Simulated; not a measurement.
# LiTe2NiRh, r2SCAN: a self-consistent calculation at fixed positions

Program: an electronic-structure code (development build), plane waves with its own PAW datasets. The cell is a crystal's, with a point defect. It was generated, and needn't be a real material.

## Input

Lengths are in Å, energies in eV and positions fractional. Keys for the starting density, mixing and convergence are left out.

```yaml
crystal:
  lattice:
    - [-0.008177, 4.14062, 0.040241]
    - [4.145455, -0.008177, -0.043446]
    - [2.121746, 2.017032, -5.113999]
  atoms:
    - { symbol: Li, position: [0.019, 0.974567, 0.001882] }
    - { symbol: Te, position: [0.370451, 0.380563, 0.230575] }
    - { symbol: Te, position: [0.626249, 0.615508, 0.767009] }
    - { symbol: Ni, position: [0.769576, 0.241962, 0.490381] }
    - { symbol: Rh, position: [0.254778, 0.759865, 0.486108] }
kpoints:
  mp_grid: { grid: [5, 5, 4], shift: [0.0, 0.0, 0.0] }
magnetization:
  spin_polarized: false
scf:
  occupations: { method: methfessel_paxton, width: 0.2138 }
  lower_state_search: "off"
hamiltonian:
  pseudopotentials: { kind: paw }
  xc: r2scan
basis:
  ecutwfc: 500
```

## Result

- Free energy: -26454.3802 eV per cell, -5290.8760 eV per atom (its zero depends on the PAW datasets)
- Energy extrapolated to zero smearing: -26454.3794 eV per cell
- Valence electrons: 70
- k-points at the start of the run: 51
- Spin: not polarised

Electrons near each atom are the smooth valence density's integral over a sphere (radii in Å: Li 1.40, Te 1.40, Ni 1.38, Rh 1.40). The spheres may overlap, only waves up to 11 Å⁻¹ are summed, and the values aren't ionic charges.

| Atom | Electrons |
|---|---|
| Li 1 | 2.48 |
| Te 2 | 14.72 |
| Te 3 | 14.64 |
| Ni 4 | 17.92 |
| Rh 5 | 16.74 |

Long-wave Fourier components of the smooth valence density, as its integral over the cell times exp(-iG·r), in electrons:

| h k l | d, Å | Re | Im |
|---|---|---|---|
| 0 0 1 | 5.111 | -25.3 | -2.26 |
| 0 1 1 | 3.869 | -16.3 | 2.18 |
| 1 0 0 | 3.863 | -12.1 | 1.80 |
| 0 1 0 | 3.813 | -12.9 | -2.20 |
| 1 0 1 | 3.812 | -17.4 | -2.94 |
| 1 -1 0 | 2.934 | -3.96 | 1.47 |
| 1 1 1 | 2.924 | -4.14 | 0.83 |
| 0 1 2 | 2.659 | 12.2 | -2.58 |
| 1 0 -1 | 2.656 | 11.0 | -3.18 |
| 1 0 2 | 2.606 | 11.4 | 3.30 |
| 0 1 -1 | 2.606 | 9.84 | 3.69 |
| 1 -1 -1 | 2.577 | 24.0 | -3.91 |
| 0 0 2 | 2.555 | 7.39 | 2.86 |
| 1 1 2 | 2.539 | 26.5 | 1.51 |

This state isn't known to be the ground state.
